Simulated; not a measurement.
# PBO10Ti2Hg2, PBE +U: a self-consistent calculation at fixed positions

Program: an electronic-structure code (development build), plane waves with its own PAW datasets. The cell is a stack of two films. It was generated, and needn't be a real material.

## Input

Lengths are in Å, energies in eV and positions fractional. Keys for the starting density, mixing and convergence are left out.

```yaml
crystal:
  lattice:
    - [4.962113, 0.029846, -0.012711]
    - [2.415582, 4.361311, 0.038706]
    - [-0.023324, 0.096223, 9.460762]
  atoms:
    - { symbol: P, position: [0.778986, 0.612598, 0.305969] }
    - { symbol: B, position: [0.838311, 0.576119, 0.064961] }
    - { symbol: O, position: [0.078388, 0.222892, 0.068094] }
    - { symbol: O, position: [0.522899, 0.596699, 0.02379] }
    - { symbol: O, position: [0.519539, 0.484035, 0.299517] }
    - { symbol: O, position: [0.814209, 0.730407, 0.176129] }
    - { symbol: O, position: [0.922415, 0.859425, 0.749165] }
    - { symbol: O, position: [0.513057, 0.687642, 0.752261] }
    - { symbol: O, position: [0.08042, 0.272791, 0.763405] }
    - { symbol: O, position: [0.188963, 0.500645, 0.45367] }
    - { symbol: O, position: [0.77159, 0.332118, 0.460574] }
    - { symbol: O, position: [0.577807, 0.934653, 0.449739] }
    - { symbol: Ti, position: [0.169525, 0.939681, 0.906113] }
    - { symbol: Ti, position: [0.835852, 0.612474, 0.606504] }
    - { symbol: Hg, position: [0.512438, 0.257434, 0.753331] }
    - { symbol: Hg, position: [0.180004, 0.926789, 0.457792] }
kpoints:
  mp_grid: { grid: [4, 4, 2], shift: [0.5, 0.5, 0.5] }
magnetization:
  spin_polarized: false
scf:
  occupations: { method: gaussian, width: 0.1644 }
  lower_state_search: "off"
hamiltonian:
  pseudopotentials: { kind: paw }
  xc: pbe
  hubbard:
    projectors: all-electron-ortho-atomic
    sites: [{ species: Ti, l: d, u_eff: 3.7 }]
basis:
  ecutwfc: 420
```

## Result

- Free energy: -39196.5366 eV per cell, -2449.7835 eV per atom (its zero depends on the PAW datasets)
- Energy extrapolated to zero smearing: -39196.4960 eV per cell
- Valence electrons: 132
- k-points at the start of the run: 16
- Spin: not polarised

Electrons near each atom are the smooth valence density's integral over a sphere (radii in Å: P 1.39, B 1.15, O 0.95, Ti 1.40, Hg 1.40). The spheres may overlap, only waves up to 11 Å⁻¹ are summed, and the values aren't ionic charges.

| Atom | Electrons |
|---|---|
| P 1 | 7.34 |
| B 2 | 4.49 |
| O 3 | 5.66 |
| O 4 | 5.65 |
| O 5 | 5.58 |
| O 6 | 6.27 |
| O 7 | 5.68 |
| O 8 | 5.65 |
| O 9 | 5.66 |
| O 10 | 5.53 |
| O 11 | 5.62 |
| O 12 | 5.66 |
| Ti 13 | 11.01 |
| Ti 14 | 11.18 |
| Hg 15 | 18.77 |
| Hg 16 | 18.89 |

Eigenvalues of the Hubbard occupation matrices (for one spin):

- Ti 13 3d: 0.15 0.17 0.22 0.24 0.29
- Ti 14 3d: 0.14 0.17 0.18 0.28 0.31

Long-wave Fourier components of the smooth valence density, as its integral over the cell times exp(-iG·r), in electrons:

| h k l | d, Å | Re | Im |
|---|---|---|---|
| 0 0 1 | 9.459 | -20.7 | 20.4 |
| 0 0 2 | 4.730 | 0.97 | 11.7 |
| 0 1 0 | 4.346 | -0.78 | 6.62 |
| 1 0 0 | 4.326 | -0.36 | -2.10 |
| 1 1 0 | 4.293 | 7.83 | -14.7 |
| 0 1 1 | 3.980 | 9.97 | -0.45 |
| 1 0 -1 | 3.956 | -4.18 | 4.98 |
| 0 1 -1 | 3.919 | -12.8 | -11.0 |
| 1 1 1 | 3.918 | -10.1 | -3.04 |
| 1 0 1 | 3.913 | -0.63 | -6.51 |
| 1 1 -1 | 3.900 | 11.7 | -2.99 |
| 0 1 2 | 3.233 | 12.4 | 26.3 |
| 1 0 -2 | 3.215 | -2.21 | -9.99 |
| 1 1 2 | 3.188 | 9.89 | -2.56 |

This state isn't known to be the ground state.
